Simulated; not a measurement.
# K2NF6, r2SCAN: a self-consistent calculation at fixed positions

Program: an electronic-structure code (development build), plane waves with its own PAW datasets. The cell is a known structure type with other elements put in, then strained and with its atoms displaced. It was generated, and needn't be a real material.

## Input

Lengths are in Å, energies in eV and positions fractional. Keys for the starting density, mixing and convergence are left out.

```yaml
crystal:
  lattice:
    - [3.242553, 5.439246, -0.159387]
    - [-3.26753, 5.453667, -0.01714]
    - [-0.081383, -0.058309, 3.568884]
  atoms:
    - { symbol: K, position: [0.322086, 0.349803, 0.499874] }
    - { symbol: K, position: [0.648095, 0.676903, 0.510193] }
    - { symbol: "N", position: [0.993793, 0.00393, 0.984648] }
    - { symbol: F, position: [0.234236, 0.755267, 0.490365] }
    - { symbol: F, position: [0.778025, 0.953433, 0.534845] }
    - { symbol: F, position: [0.974683, 0.254194, 0.507922] }
    - { symbol: F, position: [0.697002, 0.318143, 0.967993] }
    - { symbol: F, position: [0.357892, 4.5e-05, 0.983211] }
    - { symbol: F, position: [0.998308, 0.653732, 0.008694] }
kpoints:
  mp_grid: { grid: [3, 3, 5], shift: [0.5, 0.0, 0.5] }
magnetization:
  spin_polarized: false
scf:
  occupations: { method: cold, width: 0.0186 }
  lower_state_search: "off"
hamiltonian:
  pseudopotentials: { kind: paw }
  xc: r2scan
basis:
  ecutwfc: 500
```

## Result

- Free energy: -8316.2307 eV per cell, -924.0256 eV per atom (its zero depends on the PAW datasets)
- Energy extrapolated to zero smearing: -8316.2310 eV per cell
- Valence electrons: 65
- k-points at the start of the run: 23
- Spin: not polarised

Electrons near each atom are the smooth valence density's integral over a sphere (radii in Å: K 1.40, N 1.02, F 0.96). The spheres may overlap, only waves up to 11 Å⁻¹ are summed, and the values aren't ionic charges.

| Atom | Electrons |
|---|---|
| K 1 | 7.89 |
| K 2 | 7.95 |
| N 3 | 3.71 |
| F 4 | 6.52 |
| F 5 | 6.50 |
| F 6 | 6.50 |
| F 7 | 6.51 |
| F 8 | 6.53 |
| F 9 | 6.51 |

Long-wave Fourier components of the smooth valence density, as its integral over the cell times exp(-iG·r), in electrons:

| h k l | d, Å | Re | Im |
|---|---|---|---|
| 0 1 0 | 5.598 | 3.10 | 1.89 |
| 1 0 0 | 5.571 | 5.16 | 1.53 |
| 1 1 0 | 5.444 | 2.62 | 0.02 |
| 0 0 1 | 3.565 | -8.41 | 3.36 |
| 1 -1 0 | 3.252 | -1.22 | -1.11 |
| 1 2 0 | 3.177 | -2.58 | -5.15 |
| 2 1 0 | 3.162 | 4.68 | 6.14 |
| 1 0 -1 | 3.081 | 4.10 | 1.31 |
| 0 1 1 | 3.037 | 4.39 | -0.88 |
| 1 1 -1 | 3.028 | 0.59 | -1.01 |
| 0 1 -1 | 2.978 | 1.88 | -3.90 |
| 1 1 1 | 2.939 | 0.85 | 0.10 |
| 1 0 1 | 2.930 | -0.83 | 0.27 |
| 0 2 0 | 2.799 | -7.82 | 3.13 |

This state isn't known to be the ground state.
